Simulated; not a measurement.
# Cr4Si2O8, PBE +U: a self-consistent calculation at fixed positions

Program: an electronic-structure code (development build), plane waves with its own PAW datasets. The cell is strained, with displaced atoms. It was generated, and needn't be a real material.

## Input

Lengths are in Å, energies in eV and positions fractional. Keys for the starting density, mixing and convergence are left out.

```yaml
crystal:
  lattice:
    - [-2.837039, 0.059249, 4.991806]
    - [2.971189, -0.08217, 5.071544]
    - [2.76561, 5.567895, 0.026525]
  atoms:
    - { symbol: Cr, position: [0.465475, 0.502259, 0.220761], spin: 3.0 }
    - { symbol: Cr, position: [0.753696, 0.781249, 0.24662], spin: 3.0 }
    - { symbol: Cr, position: [0.498824, 0.513516, 0.752428], spin: -3.0 }
    - { symbol: Cr, position: [0.25077, 0.211329, 0.729151], spin: -3.0 }
    - { symbol: Si, position: [0.127715, 0.100021, 0.239958] }
    - { symbol: Si, position: [0.885911, 0.863363, 0.76805] }
    - { symbol: O, position: [0.330898, 0.1614, 0.084875] }
    - { symbol: O, position: [0.150342, 0.303619, 0.408432] }
    - { symbol: O, position: [0.251117, 0.795862, 0.390395] }
    - { symbol: O, position: [0.752115, 0.28375, 0.088135] }
    - { symbol: O, position: [0.688094, 0.835335, 0.906994] }
    - { symbol: O, position: [0.874144, 0.676075, 0.593543] }
    - { symbol: O, position: [0.76974, 0.201643, 0.601335] }
    - { symbol: O, position: [0.226825, 0.751296, 0.89306] }
kpoints:
  mp_grid: { grid: [4, 4, 3], shift: [0.0, 0.0, 0.5] }
magnetization:
  spin_polarized: true
scf:
  occupations: { method: fermi_dirac }
hamiltonian:
  pseudopotentials: { kind: paw }
  xc: pbe
  hubbard: { projectors: atomic, sites: [{ species: Cr, l: d, u_eff: 5.09 }] }
basis:
  ecutwfc: 420
```

## Result

- Free energy: -19317.1741 eV per cell, -1379.7982 eV per atom (its zero depends on the PAW datasets)
- Energy extrapolated to zero smearing: -19317.1741 eV per cell
- Valence electrons: 112
- k-points at the start of the run: 26
- Spin: collinear
- Total spin moment of the cell: about 0.0 μB

Electrons near each atom are the smooth valence density's integral over a sphere (radii in Å: Cr 1.40, Si 1.40, O 0.95). The spheres may overlap, only waves up to 11 Å⁻¹ are summed, and the values aren't ionic charges. The spin moments are the program's own, from other spheres that don't overlap.

| Atom | Electrons | Spin moment, μB |
|---|---|---|
| Cr 1 | 13.32 | -2.98 |
| Cr 2 | 13.27 | 3.03 |
| Cr 3 | 13.26 | 3.02 |
| Cr 4 | 13.45 | -2.83 |
| Si 5 | 6.21 | 0.00 |
| Si 6 | 6.53 | 0.00 |
| O 7 | 5.74 | -0.02 |
| O 8 | 5.80 | -0.01 |
| O 9 | 5.91 | 0.01 |
| O 10 | 5.81 | 0.00 |
| O 11 | 5.87 | 0.00 |
| O 12 | 5.79 | 0.01 |
| O 13 | 5.72 | -0.01 |
| O 14 | 5.89 | 0.00 |

Long-wave Fourier components of the smooth valence density, as its integral over the cell times exp(-iG·r), in electrons:

| h k l | d, Å | Re | Im |
|---|---|---|---|
| 0 0 1 | 5.633 | 1.88 | 0.74 |
| 1 1 0 | 5.030 | 0.58 | 0.86 |
| 0 1 0 | 4.715 | -11.4 | 1.46 |
| 1 0 0 | 4.614 | -15.6 | -2.87 |
| 0 1 1 | 4.559 | 11.0 | 2.24 |
| 1 0 -1 | 4.480 | -18.9 | 1.33 |
| 1 1 -1 | 3.759 | 3.27 | 0.65 |
| 1 1 1 | 3.745 | 2.93 | 1.56 |
| 0 1 -1 | 3.088 | -5.82 | 1.19 |
| 1 0 1 | 3.055 | -2.97 | 2.54 |
| 0 1 2 | 2.959 | -4.50 | 0.55 |
| 1 0 -2 | 2.940 | 4.06 | -0.29 |
| 1 -1 -1 | 2.901 | -2.44 | -0.85 |
| 1 2 0 | 2.862 | -28.9 | -0.23 |

This state isn't known to be the ground state.
